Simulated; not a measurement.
# ScNi, a composed functional: a self-consistent calculation at fixed positions

Program: an electronic-structure code (development build), plane waves with its own PAW datasets. The system is an isolated atom, molecule or cluster in a periodic box.

## Input

Lengths are in Å, energies in eV and positions fractional. Keys for the starting density, mixing and convergence are left out.

```yaml
crystal:
  lattice:
    - [9.466166, 0.0, 0.0]
    - [0.0, 13.704502, 0.0]
    - [0.0, 0.0, 9.734294]
  atoms:
    - { symbol: Sc, position: [0.526521692, 0.320536872, 0.535262575], spin: 0.88 }
    - { symbol: Ni, position: [0.473478308, 0.679463128, 0.464737425], spin: 0.88 }
kpoints:
  mp_grid: { grid: [1, 1, 1], shift: [0.0, 0.0, 0.0] }
magnetization:
  spin_polarized: true
scf:
  occupations: { method: fermi_dirac }
hamiltonian:
  pseudopotentials: { kind: paw }
  xc:
    exchange: { pbe: { weight: 1.0, kappa: 0.461, mu: 0.2508 } }
    correlation: { pbe: { weight: 1.0, beta: 0.0778 } }
basis:
  ecutwfc: 420
```

## Result

- Free energy: -7968.0002 eV per cell, -3984.0001 eV per atom (its zero depends on the PAW datasets)
- Valence electrons: 29
- Spin: collinear
- Total spin moment of the cell: about 3.2 μB

Electrons near each atom are the smooth valence density's integral over a sphere (radii in Å: Sc 1.40, Ni 1.38). The spheres may overlap, only waves up to 11 Å⁻¹ are summed, and the values aren't ionic charges. The spin moments are the program's own, from other spheres that don't overlap.

| Atom | Electrons | Spin moment, μB |
|---|---|---|
| Sc 1 | 9.24 | 1.34 |
| Ni 2 | 16.80 | 1.73 |

Long-wave Fourier components of the smooth valence density, as its integral over the cell times exp(-iG·r), in electrons:

| h k l | d, Å | Re | Im |
|---|---|---|---|
| 0 1 0 | 13.704 | -12.1 | 6.67 |
| 0 0 1 | 9.734 | -26.9 | -1.64 |
| 1 0 0 | 9.466 | -27.1 | -1.24 |
| 0 1 1 | 7.936 | 16.6 | -5.89 |
| 0 1 -1 | 7.936 | 5.96 | -7.31 |
| 1 1 0 | 7.789 | 15.4 | -6.14 |
| 1 -1 0 | 7.789 | 7.37 | 7.21 |
| 0 2 0 | 6.852 | -16.6 | -5.86 |
| 1 0 1 | 6.786 | 24.3 | 2.85 |
| 1 0 -1 | 6.786 | 26.2 | -0.41 |
| 1 1 1 | 6.082 | -19.0 | 5.07 |
| 1 1 -1 | 6.082 | -9.76 | 6.98 |
| 1 -1 1 | 6.082 | -1.45 | -7.54 |
| 1 -1 -1 | 6.082 | -12.3 | -6.62 |

This state isn't known to be the ground state.
